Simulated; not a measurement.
# I3Si6, a composed functional: a self-consistent calculation at fixed positions

Program: an electronic-structure code (development build), plane waves with its own PAW datasets. The cell is a known structure type with other elements put in, then strained and with its atoms displaced. It was generated, and needn't be a real material.

## Input

Lengths are in Å, energies in eV and positions fractional. Keys for the starting density, mixing and convergence are left out.

```yaml
crystal:
  lattice:
    - [2.732266, 4.883699, -0.065759]
    - [-2.774127, 4.907868, -0.022721]
    - [-0.059141, -0.070197, 7.897496]
  atoms:
    - { symbol: I, position: [0.487514, 0.46312, 0.508804] }
    - { symbol: I, position: [0.488975, 0.02367, 0.806578] }
    - { symbol: I, position: [0.997098, 0.512751, 0.144914] }
    - { symbol: Si, position: [0.171493, 0.096723, 0.519996] }
    - { symbol: Si, position: [0.869034, 0.274513, 0.831054] }
    - { symbol: Si, position: [0.705934, 0.115384, 0.156588] }
    - { symbol: Si, position: [0.872256, 0.801686, 0.532915] }
    - { symbol: Si, position: [0.128543, 0.724441, 0.795946] }
    - { symbol: Si, position: [0.308953, 0.814445, 0.182465] }
kpoints:
  mp_grid: { grid: [2, 2, 1], shift: [0, 0, 0] }
magnetization:
  spin_polarized: false
scf:
  occupations: { method: cold, width: 0.2501 }
hamiltonian:
  pseudopotentials: { kind: paw }
  xc:
    exchange: pbe
    correlation: pbe
    exx: { coeff: 0.297, omega: 0.109 }
basis:
  ecutwfc: 420
```

## Result

The hybrid ran on the mesh above. Its free energy and density were then corrected to a 4×4×3 mesh, by adding the change that a PBE run showed between the two meshes.

- Free energy: -26364.0800 eV per cell, -2929.3422 eV per atom (its zero depends on the PAW datasets)
- Valence electrons: 75
- k-points at the start of the run: 4
- Spin: not polarised

Electrons near each atom are the smooth valence density's integral over a sphere (radii in Å: I 1.40, Si 1.40). The spheres may overlap, only waves up to 11 Å⁻¹ are summed, and the values aren't ionic charges.

| Atom | Electrons |
|---|---|
| I 1 | 15.09 |
| I 2 | 15.12 |
| I 3 | 15.06 |
| Si 4 | 2.84 |
| Si 5 | 2.82 |
| Si 6 | 2.72 |
| Si 7 | 2.96 |
| Si 8 | 3.02 |
| Si 9 | 2.67 |

Long-wave Fourier components of the smooth valence density, as its integral over the cell times exp(-iG·r), in electrons:

| h k l | d, Å | Re | Im |
|---|---|---|---|
| 0 0 1 | 7.896 | -1.34 | 4.53 |
| 1 1 0 | 4.895 | -9.89 | 6.37 |
| 0 1 0 | 4.817 | -8.67 | -2.51 |
| 1 0 0 | 4.781 | -8.81 | -2.00 |
| 1 1 -1 | 4.194 | -20.4 | -1.62 |
| 1 0 -1 | 4.130 | 13.0 | 20.1 |
| 1 1 1 | 4.127 | -21.4 | -3.78 |
| 0 1 1 | 4.121 | 10.2 | 20.4 |
| 0 1 -1 | 4.104 | 4.71 | -16.9 |
| 1 0 1 | 4.050 | 14.9 | -16.6 |
| 0 0 2 | 3.948 | -1.07 | -6.82 |
| 1 1 -2 | 3.100 | 17.0 | -0.37 |
| 1 0 -2 | 3.078 | -5.18 | 14.6 |
| 0 1 2 | 3.060 | -12.2 | 14.4 |

This state isn't known to be the ground state.
